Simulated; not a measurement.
# Pt3Rb3Y3, r2SCAN +U: a self-consistent calculation at fixed positions

Program: an electronic-structure code (development build), plane waves with its own PAW datasets. The cell is a known structure type with other elements put in, at an estimated volume. It was generated, and needn't be a real material.

## Input

Lengths are in Å, energies in eV and positions fractional. Keys for the starting density, mixing and convergence are left out.

```yaml
crystal:
  lattice:
    - [4.10503, 7.110116, 0.0]
    - [-4.10503, 7.110116, 0.0]
    - [0.0, 0.0, 3.974695]
  atoms:
    - { symbol: Pt, position: [0.0, 0.0, 0.5] }
    - { symbol: Rb, position: [0.245, 0.755, 0.0] }
    - { symbol: Rb, position: [0.755, 0.0, 0.0] }
    - { symbol: Rb, position: [0.0, 0.245, 0.0] }
    - { symbol: Pt, position: [0.3333, 0.3334, 0.0] }
    - { symbol: Pt, position: [0.6667, 0.6666, 0.0] }
    - { symbol: "Y", position: [0.585, 0.415, 0.5] }
    - { symbol: "Y", position: [0.415, 0.0, 0.5] }
    - { symbol: "Y", position: [0.0, 0.585, 0.5] }
kpoints:
  mp_grid: { grid: [3, 3, 5], shift: [0.0, 0.0, 0.5] }
magnetization:
  spin_polarized: false
scf:
  occupations: { method: fermi_dirac, width: 0.0245 }
  lower_state_search: "off"
hamiltonian:
  pseudopotentials: { kind: paw }
  xc: r2scan
  hubbard:
    projectors: all-electron-ortho-atomic
    sites: [{ species: "Y", l: d, u_eff: 3.39 }]
basis:
  ecutwfc: 500
```

## Result

- Free energy: -59014.9684 eV per cell, -6557.2187 eV per atom (its zero depends on the PAW datasets)
- Energy extrapolated to zero smearing: -59014.9655 eV per cell
- Valence electrons: 114
- k-points at the start of the run: 12
- Spin: not polarised

Electrons near each atom are the smooth valence density's integral over a sphere (radii in Å: Pt 1.40, Rb 1.40, Y 1.40). The spheres may overlap, only waves up to 11 Å⁻¹ are summed, and the values aren't ionic charges.

| Atom | Electrons |
|---|---|
| Pt 1 | 17.20 |
| Rb 2 | 7.71 |
| Rb 3 | 7.70 |
| Rb 4 | 7.71 |
| Pt 5 | 17.00 |
| Pt 6 | 17.00 |
| Y 7 | 8.61 |
| Y 8 | 8.61 |
| Y 9 | 8.61 |

Eigenvalues of the Hubbard occupation matrices (for one spin):

- Y 7 4d: 0.09 0.13 0.14 0.21 0.22
- Y 8 4d: 0.09 0.13 0.14 0.21 0.22
- Y 9 4d: 0.09 0.13 0.14 0.21 0.22

Long-wave Fourier components of the smooth valence density, as its integral over the cell times exp(-iG·r), in electrons:

| h k l | d, Å | Re | Im |
|---|---|---|---|
| 0 1 0 | 7.110 | 1.42 | 0.00 |
| 1 0 0 | 7.110 | 1.44 | 0.00 |
| 1 1 0 | 7.110 | 1.44 | 0.00 |
| 1 2 0 | 4.105 | 27.6 | -2.00 |
| 1 -1 0 | 4.105 | 27.6 | -2.00 |
| 2 1 0 | 4.105 | 27.6 | 2.00 |
| 0 0 1 | 3.975 | 10.2 | 0.00 |
| 0 2 0 | 3.555 | 7.05 | 0.00 |
| 2 0 0 | 3.555 | 7.02 | 0.00 |
| 2 2 0 | 3.555 | 7.02 | 0.00 |
| 0 1 1 | 3.469 | -15.3 | 0.00 |
| 0 1 -1 | 3.469 | -15.3 | 0.00 |
| 1 0 1 | 3.469 | -15.3 | 0.00 |
| 1 0 -1 | 3.469 | -15.3 | 0.00 |

This state isn't known to be the ground state.
